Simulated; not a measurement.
# Ir, PBE: a self-consistent calculation at fixed positions

Program: an electronic-structure code (development build), plane waves with its own PAW datasets. The system is an isolated atom, molecule or cluster in a periodic box.

## Input

Lengths are in Å, energies in eV and positions fractional. Keys for the starting density, mixing and convergence are left out.

```yaml
crystal:
  lattice:
    - [9.747151, 0.0, 0.0]
    - [0.0, 9.189938, 0.0]
    - [0.0, 0.0, 9.27732]
  atoms:
    - { symbol: Ir, position: [0.5, 0.5, 0.5], spin: 3.0 }
kpoints:
  mp_grid: { grid: [1, 1, 1], shift: [0.0, 0.0, 0.0] }
magnetization:
  spin_polarized: true
scf:
  occupations: { method: cold, width: 0.0392 }
hamiltonian:
  pseudopotentials: { kind: paw }
  xc: pbe
basis:
  ecutwfc: 420
```

## Result

- Free energy: -11927.9761 eV per cell, -11927.9761 eV per atom (its zero depends on the PAW datasets)
- Energy extrapolated to zero smearing: -11927.9761 eV per cell
- Valence electrons: 17
- k-points at the start of the run: 1 (the crystal's symmetry wasn't imposed)
- Spin: collinear
- Total spin moment of the cell: about 3.0 μB

Electrons near each atom are the smooth valence density's integral over a sphere (radii in Å: Ir 1.40). The spheres may overlap, only waves up to 11 Å⁻¹ are summed, and the values aren't ionic charges. The spin moments are the program's own, from other spheres that don't overlap.

| Atom | Electrons | Spin moment, μB |
|---|---|---|
| Ir 1 | 15.25 | 3.00 |

Long-wave Fourier components of the smooth valence density, as its integral over the cell times exp(-iG·r), in electrons:

| h k l | d, Å | Re | Im |
|---|---|---|---|
| 1 0 0 | 9.747 | -16.0 | 0.00 |
| 0 0 1 | 9.277 | -16.0 | 0.00 |
| 0 1 0 | 9.190 | -15.9 | 0.00 |
| 1 0 1 | 6.720 | 15.0 | 0.00 |
| 1 0 -1 | 6.720 | 15.0 | 0.00 |
| 1 1 0 | 6.687 | 14.9 | 0.00 |
| 1 -1 0 | 6.687 | 15.1 | 0.00 |
| 0 1 1 | 6.529 | 15.0 | 0.00 |
| 0 1 -1 | 6.529 | 15.0 | 0.00 |
| 1 1 1 | 5.425 | -14.1 | 0.00 |
| 1 1 -1 | 5.425 | -14.1 | 0.00 |
| 1 -1 1 | 5.425 | -14.2 | 0.00 |
| 1 -1 -1 | 5.425 | -14.2 | 0.00 |
| 2 0 0 | 4.874 | 13.4 | 0.00 |

A later search on this cell and these settings reached a lower state, so the state above isn't the ground state.
